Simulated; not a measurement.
# Mn2F4, a composed functional: a self-consistent calculation at fixed positions

Program: an electronic-structure code (development build), plane waves with its own PAW datasets. The cell is strained, with displaced atoms. It was generated, and needn't be a real material.

## Input

Lengths are in Å, energies in eV and positions fractional. Keys for the starting density, mixing and convergence are left out.

```yaml
crystal:
  lattice:
    - [4.891984, 0.004048, 0.007536]
    - [0.004048, 4.940716, -0.017651]
    - [0.005118, -0.011988, 3.334338]
  atoms:
    - { symbol: Mn, position: [0.983959, 0.038038, 0.977642], spin: 4.5 }
    - { symbol: Mn, position: [0.494798, 0.497715, 0.511277], spin: -4.5 }
    - { symbol: F, position: [0.31052, 0.318512, 0.996219] }
    - { symbol: F, position: [0.15626, 0.820951, 0.496276] }
    - { symbol: F, position: [0.708578, 0.692987, 0.017023] }
    - { symbol: F, position: [0.843789, 0.200873, 0.519542] }
kpoints:
  mp_grid: { grid: [2, 2, 3], shift: [0, 0, 0] }
magnetization:
  spin_polarized: true
scf:
  occupations: { method: fermi_dirac, width: 0.0743 }
hamiltonian:
  pseudopotentials: { kind: paw }
  xc: { preset: r2scan0, exx: 0.255 }
basis:
  ecutwfc: 500
```

## Result

The hybrid ran on the mesh above. Its free energy and density were then corrected to a 4×4×5 mesh, by adding the change that an r2SCAN run showed between the two meshes.

- Free energy: -11049.2698 eV per cell, -1841.5450 eV per atom (its zero depends on the PAW datasets)
- Valence electrons: 58
- k-points at the start of the run: 8
- Spin: collinear
- Total spin moment of the cell: about 0.0 μB

Electrons near each atom are the smooth valence density's integral over a sphere (radii in Å: Mn 1.40, F 0.96). The spheres may overlap, only waves up to 11 Å⁻¹ are summed, and the values aren't ionic charges. The spin moments are the program's own, from other spheres that don't overlap.

| Atom | Electrons | Spin moment, μB |
|---|---|---|
| Mn 1 | 14.33 | 4.00 |
| Mn 2 | 13.85 | -4.26 |
| F 3 | 6.80 | -0.03 |
| F 4 | 6.77 | 0.03 |
| F 5 | 6.77 | -0.02 |
| F 6 | 6.84 | 0.05 |

Long-wave Fourier components of the smooth valence density, as its integral over the cell times exp(-iG·r), in electrons:

| h k l | d, Å | Re | Im |
|---|---|---|---|
| 0 1 0 | 4.941 | -0.55 | -3.22 |
| 1 0 0 | 4.892 | 3.16 | 1.08 |
| 1 1 0 | 3.479 | 24.7 | -0.95 |
| 1 -1 0 | 3.473 | 26.6 | 3.12 |
| 0 0 1 | 3.334 | -0.05 | 2.39 |
| 0 1 -1 | 2.773 | 9.64 | -2.76 |
| 1 0 1 | 2.759 | 10.2 | 2.58 |
| 0 1 1 | 2.755 | 13.0 | -0.89 |
| 1 0 -1 | 2.751 | 10.4 | 0.44 |
| 0 2 0 | 2.470 | 3.38 | -2.49 |
| 2 0 0 | 2.446 | 6.59 | 3.37 |
| 1 -1 1 | 2.414 | 13.4 | 4.12 |
| 1 1 -1 | 2.411 | -16.6 | -2.99 |
| 1 1 1 | 2.404 | -16.7 | 2.38 |

This state isn't known to be the ground state.
